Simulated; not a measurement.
# Ge4O8, r2SCAN: a self-consistent calculation at fixed positions

Program: an electronic-structure code (development build), plane waves with its own PAW datasets. The cell is strained, with displaced atoms. It was generated, and needn't be a real material.

## Input

Lengths are in Å, energies in eV and positions fractional. Keys for the starting density, mixing and convergence are left out.

```yaml
crystal:
  lattice:
    - [4.054863, 0.0866, -0.017115]
    - [0.107438, 5.012106, -0.075485]
    - [-0.019102, -0.067908, 4.59316]
  atoms:
    - { symbol: Ge, position: [0.997986, 0.190462, 0.252779] }
    - { symbol: Ge, position: [0.476091, 0.319335, 0.744827] }
    - { symbol: Ge, position: [0.998885, 0.840662, 0.74239] }
    - { symbol: Ge, position: [0.517166, 0.671469, 0.240532] }
    - { symbol: O, position: [0.198621, 0.896905, 0.410898] }
    - { symbol: O, position: [0.281958, 0.603759, 0.918456] }
    - { symbol: O, position: [0.70361, 0.60711, 0.570356] }
    - { symbol: O, position: [0.78136, 0.899992, 0.131526] }
    - { symbol: O, position: [0.800902, 0.10708, 0.639815] }
    - { symbol: O, position: [0.682139, 0.375604, 0.079247] }
    - { symbol: O, position: [0.254056, 0.402482, 0.384178] }
    - { symbol: O, position: [0.254952, 0.117491, 0.893953] }
kpoints:
  mp_grid: { grid: [5, 4, 4], shift: [0.0, 0.0, 0.5] }
magnetization:
  spin_polarized: false
scf:
  occupations: { method: fermi_dirac }
  lower_state_search: "off"
hamiltonian:
  pseudopotentials: { kind: paw }
  xc: r2scan
basis:
  ecutwfc: 500
```

## Result

- Free energy: -21753.0655 eV per cell, -1812.7555 eV per atom (its zero depends on the PAW datasets)
- Energy extrapolated to zero smearing: -21753.0655 eV per cell
- Valence electrons: 104
- k-points at the start of the run: 40
- Spin: not polarised

Electrons near each atom are the smooth valence density's integral over a sphere (radii in Å: Ge 1.40, O 0.95). The spheres may overlap, only waves up to 11 Å⁻¹ are summed, and the values aren't ionic charges.

| Atom | Electrons |
|---|---|
| Ge 1 | 15.72 |
| Ge 2 | 16.55 |
| Ge 3 | 15.75 |
| Ge 4 | 16.18 |
| O 5 | 6.06 |
| O 6 | 6.06 |
| O 7 | 6.02 |
| O 8 | 6.05 |
| O 9 | 6.19 |
| O 10 | 6.15 |
| O 11 | 6.10 |
| O 12 | 6.18 |

Long-wave Fourier components of the smooth valence density, as the integral over the cell of the density times exp(-iG·r), in electrons:

| h k l | d, Å | Re | Im |
|---|---|---|---|
| 0 1 0 | 5.007 | 0.28 | -2.18 |
| 0 0 1 | 4.591 | -0.02 | -0.55 |
| 1 0 0 | 4.052 | -0.52 | -0.93 |
| 0 1 -1 | 3.435 | -2.67 | -5.03 |
| 0 1 1 | 3.335 | 1.26 | 1.52 |
| 1 1 0 | 3.217 | 21.5 | 1.31 |
| 1 -1 0 | 3.086 | 25.6 | 1.32 |
| 1 0 -1 | 3.049 | -6.03 | 0.09 |
| 1 0 1 | 3.027 | -1.48 | -0.75 |
| 1 1 -1 | 2.666 | 29.3 | 0.31 |
| 1 1 1 | 2.605 | -28.0 | 3.23 |
| 1 -1 1 | 2.576 | 26.6 | 0.81 |
| 1 -1 -1 | 2.547 | -29.8 | 0.39 |
| 0 2 0 | 2.503 | -13.2 | 1.14 |

This state isn't known to be the ground state.
